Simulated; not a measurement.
# Gd2S6, a composed functional: a self-consistent calculation at fixed positions

Program: an electronic-structure code (development build), plane waves with its own PAW datasets. The system is an isolated atom, molecule or cluster in a periodic box.

## Input

Lengths are in Å, energies in eV and positions fractional. Keys for the starting density, mixing and convergence are left out.

```yaml
crystal:
  lattice:
    - [11.447147, 0.0, 0.0]
    - [0.0, 12.43785, 0.0]
    - [0.0, 0.0, 14.196728]
  atoms:
    - { symbol: Gd, position: [0.500674404, 0.505617603, 0.547838953] }
    - { symbol: S, position: [0.629700957, 0.323433839, 0.61444661] }
    - { symbol: S, position: [0.374801134, 0.676566161, 0.46905] }
    - { symbol: S, position: [0.648574306, 0.653439851, 0.636891197] }
    - { symbol: S, position: [0.351425694, 0.350089317, 0.455446031] }
    - { symbol: Gd, position: [0.487596526, 0.358387729, 0.283362578] }
    - { symbol: S, position: [0.365213207, 0.495276248, 0.716637422] }
    - { symbol: S, position: [0.638696844, 0.517416543, 0.37838478] }
kpoints:
  mp_grid: { grid: [1, 1, 1], shift: [0.0, 0.0, 0.0] }
magnetization:
  spin_polarized: false
scf:
  occupations: { method: fermi_dirac }
  lower_state_search: "off"
hamiltonian:
  pseudopotentials: { kind: paw }
  xc: { exchange: { slater: 0.41, rpw86: 0.59 }, correlation: pbesol }
basis:
  ecutwfc: 420
```

## Result

- Free energy: -23873.4493 eV per cell, -2984.1812 eV per atom (its zero depends on the PAW datasets)
- Energy extrapolated to zero smearing: -23872.4875 eV per cell
- Valence electrons: 72
- k-points at the start of the run: 1
- Spin: not polarised

Electrons near each atom are the smooth valence density's integral over a sphere (radii in Å: Gd 1.40, S 1.32). The spheres may overlap, only waves up to 11 Å⁻¹ are summed, and the values aren't ionic charges.

| Atom | Electrons |
|---|---|
| Gd 1 | 15.69 |
| S 2 | 4.84 |
| S 3 | 4.86 |
| S 4 | 4.85 |
| S 5 | 5.01 |
| Gd 6 | 15.72 |
| S 7 | 4.84 |
| S 8 | 5.00 |

Long-wave Fourier components of the smooth valence density, as its integral over the cell times exp(-iG·r), in electrons:

| h k l | d, Å | Re | Im |
|---|---|---|---|
| 0 0 1 | 14.197 | -45.5 | -4.08 |
| 0 1 0 | 12.438 | -51.3 | -11.8 |
| 1 0 0 | 11.447 | -55.9 | -1.01 |
| 0 1 1 | 9.355 | 20.6 | 3.06 |
| 0 1 -1 | 9.355 | 45.1 | 1.11 |
| 1 0 1 | 8.911 | 32.4 | 6.65 |
| 1 0 -1 | 8.911 | 36.9 | -6.11 |
| 1 1 0 | 8.423 | 39.0 | 11.9 |
| 1 -1 0 | 8.423 | 42.5 | -10.7 |
| 1 1 1 | 7.244 | -16.5 | -2.24 |
| 1 1 -1 | 7.244 | -35.3 | 0.24 |
| 1 -1 1 | 7.244 | -39.9 | -0.84 |
| 1 -1 -1 | 7.244 | -13.2 | 6.05 |
| 0 0 2 | 7.098 | 3.65 | -4.51 |

This state isn't known to be the ground state.
